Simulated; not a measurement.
# MgAu, a composed functional: a self-consistent calculation at fixed positions

Program: an electronic-structure code (development build), plane waves with its own PAW datasets. The cell is a known structure type with other elements put in, then strained and with its atoms displaced. It was generated, and needn't be a real material.

## Input

Lengths are in Å, energies in eV and positions fractional. Keys for the starting density, mixing and convergence are left out.

```yaml
crystal:
  lattice:
    - [3.327882, 0.044148, -0.015077]
    - [0.044148, 3.175264, 0.018121]
    - [-0.015077, 0.018121, 3.222909]
  atoms:
    - { symbol: Mg, position: [0.564705, 0.537167, 0.473721] }
    - { symbol: Au, position: [0.041013, 0.030134, 0.970532] }
kpoints:
  mp_grid: { grid: [5, 6, 6], shift: [0.5, 0.5, 0.0] }
magnetization:
  spin_polarized: false
scf:
  occupations: { method: fermi_dirac }
  lower_state_search: "off"
hamiltonian:
  pseudopotentials: { kind: paw }
  xc: { exchange: { b88: 0.63, slater: 0.37 }, correlation: vwn5 }
basis:
  ecutwfc: 420
```

## Result

- Free energy: -15055.5491 eV per cell, -7527.7746 eV per atom (its zero depends on the PAW datasets)
- Energy extrapolated to zero smearing: -15055.5417 eV per cell
- Valence electrons: 29
- k-points at the start of the run: 90
- Spin: not polarised

Electrons near each atom are the smooth valence density's integral over a sphere (radii in Å: Mg 1.40, Au 1.40). The spheres may overlap, only waves up to 11 Å⁻¹ are summed, and the values aren't ionic charges.

| Atom | Electrons |
|---|---|
| Mg 1 | 9.13 |
| Au 2 | 17.97 |

Long-wave Fourier components of the smooth valence density, as its integral over the cell times exp(-iG·r), in electrons:

| h k l | d, Å | Re | Im |
|---|---|---|---|
| 1 0 0 | 3.327 | 5.55 | -0.30 |
| 0 0 1 | 3.223 | 5.04 | 1.10 |
| 0 1 0 | 3.174 | 5.02 | -0.63 |
| 1 1 0 | 2.329 | 13.0 | -7.56 |
| 1 0 -1 | 2.326 | 13.2 | -7.17 |
| 1 0 1 | 2.304 | 14.7 | -2.12 |
| 0 1 1 | 2.275 | 14.7 | -0.46 |
| 1 -1 0 | 2.266 | 14.6 | -1.64 |
| 0 1 -1 | 2.248 | 13.5 | -5.46 |
| 1 1 1 | 1.889 | 1.17 | 0.90 |
| 1 1 -1 | 1.886 | 1.24 | 0.27 |
| 1 -1 -1 | 1.867 | 0.79 | 0.28 |
| 1 -1 1 | 1.841 | 0.53 | 0.74 |
| 2 0 0 | 1.663 | 7.71 | -6.06 |

This state isn't known to be the ground state.
